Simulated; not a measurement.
# Ge4Au4, a composed functional: a self-consistent calculation at fixed positions

Program: an electronic-structure code (development build), plane waves with its own PAW datasets. The cell is a known structure type with other elements put in, then strained and with its atoms displaced. It was generated, and needn't be a real material.

## Input

Lengths are in Å, energies in eV and positions fractional. Keys for the starting density, mixing and convergence are left out.

```yaml
crystal:
  lattice:
    - [6.112067, -0.08926, 0.085187]
    - [-0.053738, 3.653171, -0.021229]
    - [0.092215, -0.03817, 6.399169]
  atoms:
    - { symbol: Ge, position: [0.215385, 0.254574, 0.584389] }
    - { symbol: Ge, position: [0.312463, 0.666865, 0.071024] }
    - { symbol: Ge, position: [0.66835, 0.275401, 0.966245] }
    - { symbol: Ge, position: [0.867544, 0.718494, 0.432813] }
    - { symbol: Au, position: [0.965752, 0.336248, 0.180544] }
    - { symbol: Au, position: [0.468691, 0.666987, 0.655996] }
    - { symbol: Au, position: [0.533649, 0.236946, 0.276304] }
    - { symbol: Au, position: [0.018331, 0.791422, 0.780423] }
kpoints:
  mp_grid: { grid: [3, 5, 3], shift: [0.0, 0.0, 0.0] }
magnetization:
  spin_polarized: false
scf:
  occupations: { method: fermi_dirac, width: 0.0883 }
  lower_state_search: "off"
hamiltonian:
  pseudopotentials: { kind: paw }
  xc: { exchange: r2scan, correlation: pbe }
basis:
  ecutwfc: 500
```

## Result

- Free energy: -69850.6052 eV per cell, -8731.3256 eV per atom (its zero depends on the PAW datasets)
- Energy extrapolated to zero smearing: -69850.5567 eV per cell
- Valence electrons: 132
- k-points at the start of the run: 23
- Spin: not polarised

Electrons near each atom are the smooth valence density's integral over a sphere (radii in Å: Ge 1.40, Au 1.40). The spheres may overlap, only waves up to 11 Å⁻¹ are summed, and the values aren't ionic charges.

| Atom | Electrons |
|---|---|
| Ge 1 | 13.47 |
| Ge 2 | 13.03 |
| Ge 3 | 13.56 |
| Ge 4 | 13.30 |
| Au 5 | 18.28 |
| Au 6 | 18.07 |
| Au 7 | 18.25 |
| Au 8 | 18.08 |

Long-wave Fourier components of the smooth valence density, as its integral over the cell times exp(-iG·r), in electrons:

| h k l | d, Å | Re | Im |
|---|---|---|---|
| 0 0 1 | 6.397 | -0.51 | -2.91 |
| 1 0 0 | 6.108 | 0.39 | -1.73 |
| 1 0 1 | 4.481 | 13.6 | 6.74 |
| 1 0 -1 | 4.357 | -11.6 | 1.88 |
| 0 1 0 | 3.652 | -18.6 | -1.76 |
| 0 0 2 | 3.199 | -8.99 | -17.3 |
| 0 1 -1 | 3.187 | 24.5 | -13.6 |
| 1 -1 0 | 3.175 | -4.61 | -7.25 |
| 0 1 1 | 3.156 | -29.9 | -3.01 |
| 1 1 0 | 3.095 | 11.0 | 10.6 |
| 2 0 0 | 3.054 | 22.6 | 6.10 |
| 1 -1 1 | 2.872 | -30.8 | 21.1 |
| 1 0 2 | 2.867 | -27.9 | 6.62 |
| 1 -1 -1 | 2.817 | -28.5 | -14.8 |

This state isn't known to be the ground state.
